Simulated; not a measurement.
# Cr8Ti4, BLYP: a self-consistent calculation at fixed positions

Program: an electronic-structure code (development build), plane waves with its own PAW datasets. The cell is disordered. It was generated, and needn't be a real material.

## Input

Lengths are in Å, energies in eV and positions fractional. Keys for the starting density, mixing and convergence are left out.

```yaml
crystal:
  lattice:
    - [5.181147, 0.486402, -0.520526]
    - [0.604659, 6.614951, 0.598546]
    - [0.078939, 0.558325, 5.508041]
  atoms:
    - { symbol: Cr, position: [0.95055, 0.005292, 0.837807] }
    - { symbol: Cr, position: [0.667061, 0.754222, 0.935301] }
    - { symbol: Cr, position: [0.618758, 0.43179, 0.811522] }
    - { symbol: Cr, position: [0.895827, 0.361224, 0.214023] }
    - { symbol: Cr, position: [0.256329, 0.889878, 0.213684] }
    - { symbol: Cr, position: [0.865509, 0.004716, 0.397797] }
    - { symbol: Cr, position: [0.322265, 0.452187, 0.297756] }
    - { symbol: Cr, position: [0.552706, 0.098814, 0.027266] }
    - { symbol: Ti, position: [0.435669, 0.059976, 0.58202] }
    - { symbol: Ti, position: [0.077532, 0.356437, 0.686276] }
    - { symbol: Ti, position: [0.696162, 0.662893, 0.408976] }
    - { symbol: Ti, position: [0.222106, 0.721547, 0.662937] }
kpoints:
  mp_grid: { grid: [4, 3, 4], shift: [0.5, 0.5, 0.5] }
magnetization:
  spin_polarized: false
scf:
  occupations: { method: fermi_dirac }
  lower_state_search: "off"
hamiltonian:
  pseudopotentials: { kind: paw }
  xc: blyp
basis:
  ecutwfc: 420
```

## Result

- Free energy: -37094.2110 eV per cell, -3091.1842 eV per atom (its zero depends on the PAW datasets)
- Energy extrapolated to zero smearing: -37093.9082 eV per cell
- Valence electrons: 160
- k-points at the start of the run: 24
- Spin: not polarised

Electrons near each atom are the smooth valence density's integral over a sphere (radii in Å: Cr 1.40, Ti 1.40). The spheres may overlap, only waves up to 11 Å⁻¹ are summed, and the values aren't ionic charges.

| Atom | Electrons |
|---|---|
| Cr 1 | 13.68 |
| Cr 2 | 13.58 |
| Cr 3 | 13.64 |
| Cr 4 | 13.45 |
| Cr 5 | 13.60 |
| Cr 6 | 13.74 |
| Cr 7 | 13.24 |
| Cr 8 | 13.71 |
| Ti 9 | 11.13 |
| Ti 10 | 11.11 |
| Ti 11 | 11.19 |
| Ti 12 | 11.18 |

Long-wave Fourier components of the smooth valence density, as its integral over the cell times exp(-iG·r), in electrons:

| h k l | d, Å | Re | Im |
|---|---|---|---|
| 0 1 0 | 6.426 | 9.87 | 1.14 |
| 0 0 1 | 5.401 | -0.13 | -0.89 |
| 1 0 0 | 5.118 | -4.92 | 10.8 |
| 0 1 1 | 4.635 | 4.82 | -1.77 |
| 1 1 0 | 4.439 | 6.27 | -5.52 |
| 1 0 -1 | 3.943 | -5.53 | 15.2 |
| 0 1 -1 | 3.768 | 6.17 | -3.40 |
| 1 -1 0 | 3.675 | 1.85 | 7.24 |
| 1 0 1 | 3.523 | -13.5 | 12.8 |
| 1 1 1 | 3.510 | -2.38 | -1.77 |
| 1 -1 -1 | 3.366 | -7.32 | -13.5 |
| 1 1 -1 | 3.355 | 2.68 | -5.74 |
| 0 2 0 | 3.213 | 20.9 | 15.0 |
| 0 2 1 | 3.054 | 3.81 | -1.23 |

This state isn't known to be the ground state.
